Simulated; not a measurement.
# K2ScF6Na, a composed functional: a self-consistent calculation at fixed positions

Program: an electronic-structure code (development build), plane waves with its own PAW datasets. The cell is strained, with displaced atoms. It was generated, and needn't be a real material.

## Input

Lengths are in Å, energies in eV and positions fractional. Keys for the starting density, mixing and convergence are left out.

```yaml
crystal:
  lattice:
    - [-0.134907, 4.109992, 4.249285]
    - [4.070425, 0.005025, 4.109353]
    - [4.087464, 3.987098, -0.012013]
  atoms:
    - { symbol: K, position: [0.236481, 0.268303, 0.2531] }
    - { symbol: K, position: [0.726806, 0.763763, 0.74568] }
    - { symbol: Sc, position: [0.99404, 0.996253, 0.013411] }
    - { symbol: F, position: [0.771428, 0.227497, 0.230498] }
    - { symbol: F, position: [0.240485, 0.767475, 0.232504] }
    - { symbol: F, position: [0.245392, 0.770136, 0.771282] }
    - { symbol: F, position: [0.765146, 0.244287, 0.762522] }
    - { symbol: F, position: [0.246797, 0.240372, 0.744975] }
    - { symbol: F, position: [0.770689, 0.774453, 0.232364] }
    - { symbol: Na, position: [0.485487, 0.503969, 0.50995] }
kpoints:
  mp_grid: { grid: [4, 4, 4], shift: [0.0, 0.0, 0.0] }
magnetization:
  spin_polarized: false
scf:
  occupations: { method: gaussian, width: 0.0651 }
  lower_state_search: "off"
hamiltonian:
  pseudopotentials: { kind: paw }
  xc: { exchange: r2scan, correlation: pbesol }
basis:
  ecutwfc: 500
```

## Result

- Free energy: -11611.8268 eV per cell, -1161.1827 eV per atom (its zero depends on the PAW datasets)
- Energy extrapolated to zero smearing: -11611.8268 eV per cell
- Valence electrons: 80
- k-points at the start of the run: 36
- Spin: not polarised

Electrons near each atom are the smooth valence density's integral over a sphere (radii in Å: K 1.40, Sc 1.40, F 0.96, Na 1.40). The spheres may overlap, only waves up to 11 Å⁻¹ are summed, and the values aren't ionic charges.

| Atom | Electrons |
|---|---|
| K 1 | 7.82 |
| K 2 | 7.83 |
| Sc 3 | 11.01 |
| F 4 | 6.82 |
| F 5 | 6.82 |
| F 6 | 6.80 |
| F 7 | 6.80 |
| F 8 | 6.78 |
| F 9 | 6.82 |
| Na 10 | 8.67 |

Long-wave Fourier components of the smooth valence density, as its integral over the cell times exp(-iG·r), in electrons:

| h k l | d, Å | Re | Im |
|---|---|---|---|
| 1 0 0 | 4.915 | 3.29 | -0.62 |
| 0 0 1 | 4.722 | 3.61 | -0.08 |
| 1 1 1 | 4.708 | 6.93 | -0.44 |
| 0 1 0 | 4.701 | 4.41 | 0.28 |
| 1 1 0 | 4.182 | 15.3 | 0.78 |
| 0 1 1 | 4.143 | 15.6 | 0.14 |
| 1 0 1 | 4.043 | 15.3 | -2.15 |
| 1 0 -1 | 2.997 | 12.1 | 4.46 |
| 2 1 1 | 2.952 | 12.0 | 2.45 |
| 1 -1 0 | 2.935 | 11.8 | 3.33 |
| 1 2 1 | 2.892 | 12.4 | -0.50 |
| 0 1 -1 | 2.864 | 11.7 | 1.87 |
| 1 1 2 | 2.854 | 12.0 | 0.46 |
| 2 1 0 | 2.566 | -1.48 | -0.04 |

This state isn't known to be the ground state.
